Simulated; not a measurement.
# Th2Os4, r2SCAN with spin-orbit coupling: a self-consistent calculation at fixed positions

Program: an electronic-structure code (development build), plane waves with its own PAW datasets. The cell is a known structure type with other elements put in, then strained and with its atoms displaced. It was generated, and needn't be a real material.

## Input

Lengths are in Å, energies in eV and positions fractional. Keys for the starting density, mixing and convergence are left out.

```yaml
crystal:
  lattice:
    - [0.01318, 3.979733, 3.971119]
    - [4.00945, 0.009798, 3.974501]
    - [4.005503, 3.979169, 0.013744]
  atoms:
    - { symbol: Th, position: [0.013258, 0.011744, 0.992824] }
    - { symbol: Th, position: [0.241531, 0.264215, 0.245189] }
    - { symbol: Os, position: [0.623961, 0.633573, 0.612863] }
    - { symbol: Os, position: [0.117509, 0.628891, 0.630591] }
    - { symbol: Os, position: [0.62617, 0.598344, 0.150501] }
    - { symbol: Os, position: [0.612742, 0.113672, 0.646548] }
kpoints:
  mp_grid: { grid: [4, 4, 4], shift: [0.5, 0.0, 0.5] }
magnetization:
  noncollinear: true
  spin_orbit: true
scf:
  occupations: { method: fermi_dirac }
hamiltonian:
  pseudopotentials: { kind: paw_fr }
  xc: r2scan
basis:
  ecutwfc: 500
```

## Result

- Free energy: -71919.6304 eV per cell, -11986.6051 eV per atom (its zero depends on the PAW datasets)
- Energy extrapolated to zero smearing: -71919.5358 eV per cell
- Valence electrons: 88
- k-points at the start of the run: 32
- Spin: spinor wavefunctions, with every site's spin moment under 0.01 μB

Electrons near each atom are the smooth valence density's integral over a sphere (radii in Å: Th 1.40, Os 1.40). The spheres may overlap, only waves up to 11 Å⁻¹ are summed, and the values aren't ionic charges.

| Atom | Electrons |
|---|---|
| Th 1 | 8.54 |
| Th 2 | 8.54 |
| Os 3 | 14.75 |
| Os 4 | 14.75 |
| Os 5 | 14.76 |
| Os 6 | 14.75 |

Long-wave Fourier components of the smooth valence density, as its integral over the cell times exp(-iG·r), in electrons:

| h k l | d, Å | Re | Im |
|---|---|---|---|
| 1 1 1 | 4.610 | -10.7 | -11.0 |
| 0 1 0 | 4.595 | -11.2 | 9.68 |
| 1 0 0 | 4.590 | -10.4 | 9.60 |
| 0 0 1 | 4.589 | -10.8 | 10.2 |
| 0 1 1 | 4.001 | 0.24 | 0.18 |
| 1 0 1 | 3.974 | 2.09 | -0.85 |
| 1 1 0 | 3.966 | -0.75 | -0.71 |
| 1 1 2 | 2.823 | 6.52 | -1.11 |
| 1 2 1 | 2.823 | 6.28 | -0.35 |
| 1 -1 0 | 2.816 | 6.24 | -1.19 |
| 2 1 1 | 2.811 | 6.28 | -0.40 |
| 1 0 -1 | 2.811 | 6.26 | -1.17 |
| 0 1 -1 | 2.804 | 6.88 | -6.32 |
| 1 2 2 | 2.414 | 12.3 | -11.9 |

This state isn't known to be the ground state.
